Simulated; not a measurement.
# Ho2In2Ag4, PBE: a self-consistent calculation at fixed positions

Program: an electronic-structure code (development build), plane waves with its own PAW datasets. The cell is strained, with displaced atoms. It was generated, and needn't be a real material.

## Input

Lengths are in Å, energies in eV and positions fractional. Keys for the starting density, mixing and convergence are left out.

```yaml
crystal:
  lattice:
    - [-6.742384, 3.485117, 4.010722]
    - [3.222941, 0.190572, 3.523648]
    - [3.435912, 3.636956, -0.022399]
  atoms:
    - { symbol: Ho, position: [0.996456, 0.996276, 0.008845] }
    - { symbol: Ho, position: [0.49924, 0.494577, 0.511226] }
    - { symbol: In, position: [0.257296, 0.767249, 0.740785] }
    - { symbol: In, position: [0.756407, 0.255714, 0.249459] }
    - { symbol: Ag, position: [0.116492, 0.368295, 0.371076] }
    - { symbol: Ag, position: [0.634077, 0.881637, 0.852909] }
    - { symbol: Ag, position: [0.369973, 0.135583, 0.105919] }
    - { symbol: Ag, position: [0.873228, 0.625964, 0.627573] }
kpoints:
  mp_grid: { grid: [2, 4, 4], shift: [0.0, 0.5, 0.0] }
magnetization:
  spin_polarized: true
scf:
  occupations: { method: cold, width: 0.1837 }
hamiltonian:
  pseudopotentials: { kind: paw }
  xc: pbe
basis:
  ecutwfc: 420
```

## Result

- Free energy: -64198.8899 eV per cell, -8024.8612 eV per atom (its zero depends on the PAW datasets)
- Energy extrapolated to zero smearing: -64198.8754 eV per cell
- Valence electrons: 144
- k-points at the start of the run: 16
- Spin: collinear
- Total spin moment of the cell: about 7.3 μB

Electrons near each atom are the smooth valence density's integral over a sphere (radii in Å: Ho 1.40, In 1.40, Ag 1.40). The spheres may overlap, only waves up to 11 Å⁻¹ are summed, and the values aren't ionic charges. The spin moments are the program's own, from other spheres that don't overlap.

| Atom | Electrons | Spin moment, μB |
|---|---|---|
| Ho 1 | 18.89 | 3.57 |
| Ho 2 | 18.87 | 3.56 |
| In 3 | 11.47 | 0.00 |
| In 4 | 11.48 | 0.00 |
| Ag 5 | 18.11 | 0.00 |
| Ag 6 | 18.12 | 0.00 |
| Ag 7 | 18.11 | 0.00 |
| Ag 8 | 18.11 | 0.00 |

Long-wave Fourier components of the smooth valence density, as its integral over the cell times exp(-iG·r), in electrons:

| h k l | d, Å | Re | Im |
|---|---|---|---|
| 1 0 0 | 8.306 | 1.60 | 1.48 |
| 0 0 1 | 4.285 | -0.45 | 2.92 |
| 0 1 0 | 4.162 | 0.93 | -1.75 |
| 2 0 0 | 4.153 | 11.9 | 2.68 |
| 1 0 -1 | 4.143 | 14.8 | 3.65 |
| 0 1 1 | 4.093 | 11.2 | -0.41 |
| 1 -1 -1 | 4.077 | 0.67 | -2.00 |
| 1 -1 0 | 3.810 | 14.6 | -0.93 |
| 1 1 0 | 3.638 | -9.09 | -0.25 |
| 1 0 1 | 3.543 | -8.88 | -6.01 |
| 1 1 1 | 3.367 | -1.52 | 0.06 |
| 2 -1 -1 | 3.340 | -8.71 | 2.61 |
| 2 0 -1 | 3.314 | -1.47 | 4.58 |
| 2 -1 0 | 3.028 | -2.53 | 0.88 |

This state isn't known to be the ground state. An open f shell has many self-consistent states, and a run often ends in a higher one.
